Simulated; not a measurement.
# PF3, BLYP: a self-consistent calculation at fixed positions

Program: an electronic-structure code (development build), plane waves with its own PAW datasets. The system is an isolated atom, molecule or cluster in a periodic box.

## Input

Lengths are in Å, energies in eV and positions fractional. Keys for the starting density, mixing and convergence are left out.

```yaml
crystal:
  lattice:
    - [10.199647, 0.0, 0.0]
    - [0.0, 10.61038, 0.0]
    - [0.0, 0.0, 10.980639]
  atoms:
    - { symbol: P, position: [0.438748494, 0.55019922, 0.474712172] }
    - { symbol: F, position: [0.485988202, 0.590329979, 0.604143744] }
    - { symbol: F, position: [0.573832838, 0.569328998, 0.395856256] }
    - { symbol: F, position: [0.426167162, 0.409670021, 0.483330412] }
kpoints:
  mp_grid: { grid: [1, 1, 1], shift: [0.0, 0.0, 0.0] }
magnetization:
  spin_polarized: false
scf:
  occupations: { method: fixed }
  lower_state_search: "off"
hamiltonian:
  pseudopotentials: { kind: paw }
  xc: blyp
basis:
  ecutwfc: 420
```

## Result

- Free energy: -3193.1162 eV per cell, -798.2791 eV per atom (its zero depends on the PAW datasets)
- Valence electrons: 26
- k-points at the start of the run: 1
- Spin: not polarised

Electrons near each atom are the smooth valence density's integral over a sphere (radii in Å: P 1.39, F 0.96). The spheres may overlap, only waves up to 11 Å⁻¹ are summed, and the values aren't ionic charges.

| Atom | Electrons |
|---|---|
| P 1 | 8.20 |
| F 2 | 6.81 |
| F 3 | 6.75 |
| F 4 | 6.86 |

Long-wave Fourier components of the smooth valence density, as its integral over the cell times exp(-iG·r), in electrons:

| h k l | d, Å | Re | Im |
|---|---|---|---|
| 0 0 1 | 10.981 | -22.2 | -1.47 |
| 0 1 0 | 10.610 | -22.0 | 4.35 |
| 1 0 0 | 10.200 | -23.2 | -2.22 |
| 0 1 1 | 7.630 | 18.2 | -1.31 |
| 0 1 -1 | 7.630 | 19.4 | -4.31 |
| 1 0 1 | 7.473 | 21.3 | 3.37 |
| 1 0 -1 | 7.473 | 18.1 | 1.75 |
| 1 1 0 | 7.353 | 17.6 | -2.39 |
| 1 -1 0 | 7.353 | 21.7 | 5.79 |
| 1 1 1 | 6.110 | -15.5 | 0.76 |
| 1 1 -1 | 6.110 | -14.1 | 0.54 |
| 1 -1 1 | 6.110 | -20.8 | -6.65 |
| 1 -1 -1 | 6.110 | -16.3 | -2.74 |
| 0 0 2 | 5.490 | 12.9 | 2.52 |

This state isn't known to be the ground state.
